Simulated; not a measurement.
# Be2Te2, PBE: a self-consistent calculation at fixed positions

Program: an electronic-structure code (development build), plane waves with its own PAW datasets. The cell is a known structure type with other elements put in, then strained and with its atoms displaced. It was generated, and needn't be a real material.

## Input

Lengths are in Å, energies in eV and positions fractional. Keys for the starting density, mixing and convergence are left out.

```yaml
crystal:
  lattice:
    - [3.786813, 0.113852, 0.008553]
    - [-1.794808, 3.142932, 0.046492]
    - [0.013975, 0.095784, 5.906291]
  atoms:
    - { symbol: Be, position: [0.056732, 0.038033, 0.006588] }
    - { symbol: Be, position: [0.944072, 0.999233, 0.49214] }
    - { symbol: Te, position: [0.321415, 0.680245, 0.253655] }
    - { symbol: Te, position: [0.630463, 0.286867, 0.766668] }
kpoints:
  mp_grid: { grid: [5, 6, 3], shift: [0.0, 0.5, 0.0] }
magnetization:
  spin_polarized: false
scf:
  occupations: { method: fermi_dirac }
  lower_state_search: "off"
hamiltonian:
  pseudopotentials: { kind: paw }
  xc: pbe
basis:
  ecutwfc: 420
```

## Result

- Free energy: -14144.6115 eV per cell, -3536.1529 eV per atom (its zero depends on the PAW datasets)
- Energy extrapolated to zero smearing: -14144.6006 eV per cell
- Valence electrons: 36
- k-points at the start of the run: 45
- Spin: not polarised

Electrons near each atom are the smooth valence density's integral over a sphere (radii in Å: Be 1.31, Te 1.40). The spheres may overlap, only waves up to 11 Å⁻¹ are summed, and the values aren't ionic charges.

| Atom | Electrons |
|---|---|
| Be 1 | 1.90 |
| Be 2 | 1.73 |
| Te 3 | 14.29 |
| Te 4 | 14.27 |

Long-wave Fourier components of the smooth valence density, as its integral over the cell times exp(-iG·r), in electrons:

| h k l | d, Å | Re | Im |
|---|---|---|---|
| 0 0 1 | 5.904 | 1.12 | -0.18 |
| 1 0 0 | 3.344 | -10.2 | -1.77 |
| 0 1 0 | 3.194 | -5.30 | -0.83 |
| 1 -1 0 | 3.171 | -10.6 | -0.43 |
| 0 0 2 | 2.952 | -17.4 | 2.39 |
| 1 0 1 | 2.935 | -15.6 | -1.81 |
| 1 0 -1 | 2.886 | 14.3 | 2.78 |
| 0 1 1 | 2.848 | 16.7 | 0.48 |
| 1 -1 -1 | 2.809 | -14.5 | -1.82 |
| 1 -1 1 | 2.778 | 13.7 | -0.49 |
| 0 1 -1 | 2.773 | -16.5 | -2.87 |
| 1 0 2 | 2.235 | 6.98 | 0.14 |
| 0 1 2 | 2.203 | 5.65 | -0.18 |
| 1 0 -2 | 2.192 | 8.28 | 2.28 |

This state isn't known to be the ground state.
